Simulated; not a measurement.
# CoO2, r2SCAN: a self-consistent calculation at fixed positions

Program: an electronic-structure code (development build), plane waves with its own PAW datasets. The cell is a crystal's, with a point defect. It was generated, and needn't be a real material.

## Input

Lengths are in Å, energies in eV and positions fractional. Keys for the starting density, mixing and convergence are left out.

```yaml
crystal:
  lattice:
    - [2.912275, 0.030016, 0.019502]
    - [-1.417488, 0.869151, 4.526663]
    - [-1.482132, -2.508217, -0.039657]
  atoms:
    - { symbol: Co, position: [0.994007, 0.999881, 0.995389] }
    - { symbol: O, position: [0.795369, 0.207416, 0.394028] }
    - { symbol: O, position: [0.190882, 0.789347, 0.605836] }
kpoints:
  mp_grid: { grid: [8, 4, 7], shift: [0.5, 0.0, 0.0] }
magnetization:
  spin_polarized: false
scf:
  occupations: { method: fermi_dirac }
  lower_state_search: "off"
hamiltonian:
  pseudopotentials: { kind: paw }
  xc: r2scan
basis:
  ecutwfc: 500
```

## Result

- Free energy: -6266.1459 eV per cell, -2088.7153 eV per atom (its zero depends on the PAW datasets)
- Energy extrapolated to zero smearing: -6266.0958 eV per cell
- Valence electrons: 29
- k-points at the start of the run: 112
- Spin: not polarised

Electrons near each atom are the smooth valence density's integral over a sphere (radii in Å: Co 1.39, O 0.95). The spheres may overlap, only waves up to 11 Å⁻¹ are summed, and the values aren't ionic charges.

| Atom | Electrons |
|---|---|
| Co 1 | 17.67 |
| O 2 | 5.59 |
| O 3 | 5.59 |

Long-wave Fourier components of the smooth valence density, as the integral over the cell of the density times exp(-iG·r), in electrons:

| h k l | d, Å | Re | Im |
|---|---|---|---|
| 0 1 0 | 4.525 | 17.1 | 0.04 |
| 1 0 -1 | 2.504 | 4.79 | -0.18 |
| 1 -1 0 | 2.451 | 4.80 | 0.20 |
| 0 0 1 | 2.441 | 5.14 | 0.32 |
| 1 -1 -1 | 2.358 | 13.1 | 0.16 |
| 0 1 -1 | 2.358 | 13.6 | -0.28 |
| 1 0 0 | 2.339 | 13.0 | 0.50 |
| 0 2 0 | 2.263 | 4.53 | -0.11 |
| 1 1 -1 | 2.055 | 5.17 | -0.15 |
| 1 -2 0 | 2.009 | 5.08 | 0.24 |
| 0 1 1 | 1.987 | 4.76 | 0.23 |
| 0 2 -1 | 1.858 | 14.2 | -0.14 |
| 1 1 0 | 1.835 | 14.0 | 0.62 |
| 1 -2 -1 | 1.833 | 14.0 | 0.18 |

This state isn't known to be the ground state. Spin polarisation was switched off, and a magnetic state may lie much lower.
